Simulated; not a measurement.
# NLu3In, PBE: a self-consistent calculation at fixed positions

Program: an electronic-structure code (development build), plane waves with its own PAW datasets. The cell is a known structure type with other elements put in, at an estimated volume. It was generated, and needn't be a real material.

## Input

Lengths are in Å, energies in eV and positions fractional. Keys for the starting density, mixing and convergence are left out.

```yaml
crystal:
  lattice:
    - [4.62616, 0.0, 0.0]
    - [0.0, 4.62616, 0.0]
    - [0.0, 0.0, 4.62616]
  atoms:
    - { symbol: "N", position: [0.5, 0.5, 0.5] }
    - { symbol: Lu, position: [0.5, 0.5, 0.0] }
    - { symbol: Lu, position: [0.0, 0.5, 0.5] }
    - { symbol: Lu, position: [0.5, 0.0, 0.5] }
    - { symbol: In, position: [0.0, 0.0, 0.0] }
kpoints:
  mp_grid: { grid: [4, 4, 4], shift: [0.0, 0.0, 0.0] }
magnetization:
  spin_polarized: false
scf:
  occupations: { method: fermi_dirac }
  lower_state_search: "off"
hamiltonian:
  pseudopotentials: { kind: paw }
  xc: pbe
basis:
  ecutwfc: 420
```

## Result

- Free energy: -50183.9320 eV per cell, -10036.7864 eV per atom (its zero depends on the PAW datasets)
- Energy extrapolated to zero smearing: -50183.9049 eV per cell
- Valence electrons: 93
- k-points at the start of the run: 10
- Spin: not polarised

Electrons near each atom are the smooth valence density's integral over a sphere (radii in Å: N 1.02, Lu 1.40, In 1.40). The spheres may overlap, only waves up to 11 Å⁻¹ are summed, and the values aren't ionic charges.

| Atom | Electrons |
|---|---|
| N 1 | 4.95 |
| Lu 2 | 23.05 |
| Lu 3 | 23.05 |
| Lu 4 | 23.05 |
| In 5 | 11.62 |

Long-wave Fourier components of the smooth valence density, as its integral over the cell times exp(-iG·r), in electrons:

| h k l | d, Å | Re | Im |
|---|---|---|---|
| 0 0 1 | 4.626 | -15.0 | 0.00 |
| 0 1 0 | 4.626 | -15.0 | 0.00 |
| 1 0 0 | 4.626 | -15.0 | 0.00 |
| 0 1 1 | 3.271 | -6.16 | 0.00 |
| 0 1 -1 | 3.271 | -6.16 | 0.00 |
| 1 0 1 | 3.271 | -6.16 | 0.00 |
| 1 0 -1 | 3.271 | -6.16 | 0.00 |
| 1 1 0 | 3.271 | -6.16 | 0.00 |
| 1 -1 0 | 3.271 | -6.16 | 0.00 |
| 1 1 1 | 2.671 | 51.5 | 0.00 |
| 1 1 -1 | 2.671 | 51.5 | 0.00 |
| 1 -1 1 | 2.671 | 51.5 | 0.00 |
| 1 -1 -1 | 2.671 | 51.5 | 0.00 |
| 0 0 2 | 2.313 | 51.4 | 0.00 |

This state isn't known to be the ground state.
